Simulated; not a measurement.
# Th2Co2, HSE06: a self-consistent calculation at fixed positions

Program: an electronic-structure code (development build), plane waves with its own PAW datasets. The cell matches entry 2310287 of the Crystallography Open Database, at 1.032 times its volume per atom.

## Input

Lengths are in Å, energies in eV and positions fractional. Keys for the starting density, mixing and convergence are left out.

```yaml
crystal:
  lattice:
    - [3.779048, 0.0, 0.0]
    - [1.889524, -5.496798, 0.0]
    - [0.0, 0.0, -4.203434]
  atoms:
    - { symbol: Th, position: [0.136, 0.728, 0.75], spin: 0.0 }
    - { symbol: Th, position: [0.864, 0.272, 0.25], spin: 0.0 }
    - { symbol: Co, position: [0.416, 0.168, 0.75], spin: 3.0 }
    - { symbol: Co, position: [0.584, 0.832, 0.25], spin: -3.0 }
kpoints:
  mp_grid: { grid: [5, 4, 4], shift: [0, 0, 0] }
magnetization:
  spin_polarized: true
scf:
  occupations: { method: fermi_dirac }
hamiltonian:
  pseudopotentials: { kind: paw }
  xc: hse06
basis:
  ecutwfc: 420
```

## Result

- Free energy: -36720.5354 eV per cell, -9180.1338 eV per atom (its zero depends on the PAW datasets)
- Energy extrapolated to zero smearing: -36720.4852 eV per cell
- Valence electrons: 58
- k-points at the start of the run: 33
- Spin: collinear
- Total spin moment of the cell: about 0.0 μB

Electrons near each atom are the smooth valence density's integral over a sphere (radii in Å: Th 1.40, Co 1.39). The spheres may overlap, only waves up to 11 Å⁻¹ are summed, and the values aren't ionic charges. The spin moments are the program's own, from other spheres that don't overlap.

| Atom | Electrons | Spin moment, μB |
|---|---|---|
| Th 1 | 8.57 | 0.08 |
| Th 2 | 8.57 | -0.08 |
| Co 3 | 16.70 | 1.58 |
| Co 4 | 16.70 | -1.58 |

Long-wave Fourier components of the smooth valence density, as its integral over the cell times exp(-iG·r), in electrons:

| h k l | d, Å | Re | Im |
|---|---|---|---|
| 0 1 0 | 5.497 | 13.0 | 0.00 |
| 1 0 0 | 3.574 | -16.8 | 0.00 |
| 1 1 0 | 3.574 | -16.8 | 0.00 |
| 0 1 1 | 3.339 | 14.0 | 0.00 |
| 0 1 -1 | 3.339 | -14.0 | 0.00 |
| 0 2 0 | 2.748 | -18.4 | 0.00 |
| 1 0 1 | 2.723 | 16.6 | 0.00 |
| 1 0 -1 | 2.723 | -16.6 | 0.00 |
| 1 1 1 | 2.723 | -16.6 | 0.00 |
| 1 1 -1 | 2.723 | 16.6 | 0.00 |
| 1 2 0 | 2.631 | -4.27 | 0.00 |
| 1 -1 0 | 2.631 | -4.27 | 0.00 |
| 0 2 1 | 2.300 | 19.2 | 0.00 |
| 0 2 -1 | 2.300 | -19.2 | 0.00 |

This state isn't known to be the ground state.
